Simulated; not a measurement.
# GaCu3N, HSE06: a self-consistent calculation at fixed positions

Program: an electronic-structure code (development build), plane waves with its own PAW datasets. The cell is a known structure type with other elements put in, at an estimated volume. It was generated, and needn't be a real material.

## Input

Lengths are in Å, energies in eV and positions fractional. Keys for the starting density, mixing and convergence are left out.

```yaml
crystal:
  lattice:
    - [3.90647, 0.0, 0.0]
    - [0.0, 3.90647, 0.0]
    - [0.0, 0.0, 3.90647]
  atoms:
    - { symbol: Ga, position: [0.0, 0.0, 0.0] }
    - { symbol: Cu, position: [0.0, 0.5, 0.5], spin: 1.0 }
    - { symbol: Cu, position: [0.5, 0.0, 0.5], spin: 1.0 }
    - { symbol: Cu, position: [0.5, 0.5, 0.0], spin: 1.0 }
    - { symbol: "N", position: [0.5, 0.5, 0.5] }
kpoints:
  mp_grid: { grid: [3, 3, 3], shift: [0, 0, 0] }
magnetization:
  spin_polarized: true
scf:
  occupations: { method: fermi_dirac }
hamiltonian:
  pseudopotentials: { kind: paw }
  xc: hse06
basis:
  ecutwfc: 420
```

## Result

The hybrid ran on the mesh above. Its free energy and density were then corrected to a 5×5×5 mesh, by adding the change that a PBE run showed between the two meshes.

- Free energy: -24038.1037 eV per cell, -4807.6207 eV per atom (its zero depends on the PAW datasets)
- Valence electrons: 75
- k-points at the start of the run: 4
- Spin: collinear, with every site's spin moment under 0.01 μB

Electrons near each atom are the smooth valence density's integral over a sphere (radii in Å: Ga 1.40, Cu 1.40, N 1.02). The spheres may overlap, only waves up to 11 Å⁻¹ are summed, and the values aren't ionic charges.

| Atom | Electrons |
|---|---|
| Ga 1 | 11.93 |
| Cu 2 | 19.00 |
| Cu 3 | 19.00 |
| Cu 4 | 19.00 |
| N 5 | 5.00 |

Long-wave Fourier components of the smooth valence density, as its integral over the cell times exp(-iG·r), in electrons:

| h k l | d, Å | Re | Im |
|---|---|---|---|
| 0 0 1 | 3.906 | -9.79 | 0.00 |
| 0 1 0 | 3.906 | -9.79 | 0.00 |
| 1 0 0 | 3.906 | -9.79 | 0.00 |
| 0 1 1 | 2.762 | -2.27 | 0.00 |
| 0 1 -1 | 2.762 | -2.27 | 0.00 |
| 1 0 1 | 2.762 | -2.27 | 0.00 |
| 1 0 -1 | 2.762 | -2.27 | 0.00 |
| 1 1 0 | 2.762 | -2.27 | 0.00 |
| 1 -1 0 | 2.762 | -2.27 | 0.00 |
| 1 1 1 | 2.255 | 42.5 | 0.00 |
| 1 1 -1 | 2.255 | 42.5 | 0.00 |
| 1 -1 1 | 2.255 | 42.5 | 0.00 |
| 1 -1 -1 | 2.255 | 42.5 | 0.00 |
| 0 0 2 | 1.953 | 42.4 | 0.00 |

This state isn't known to be the ground state.
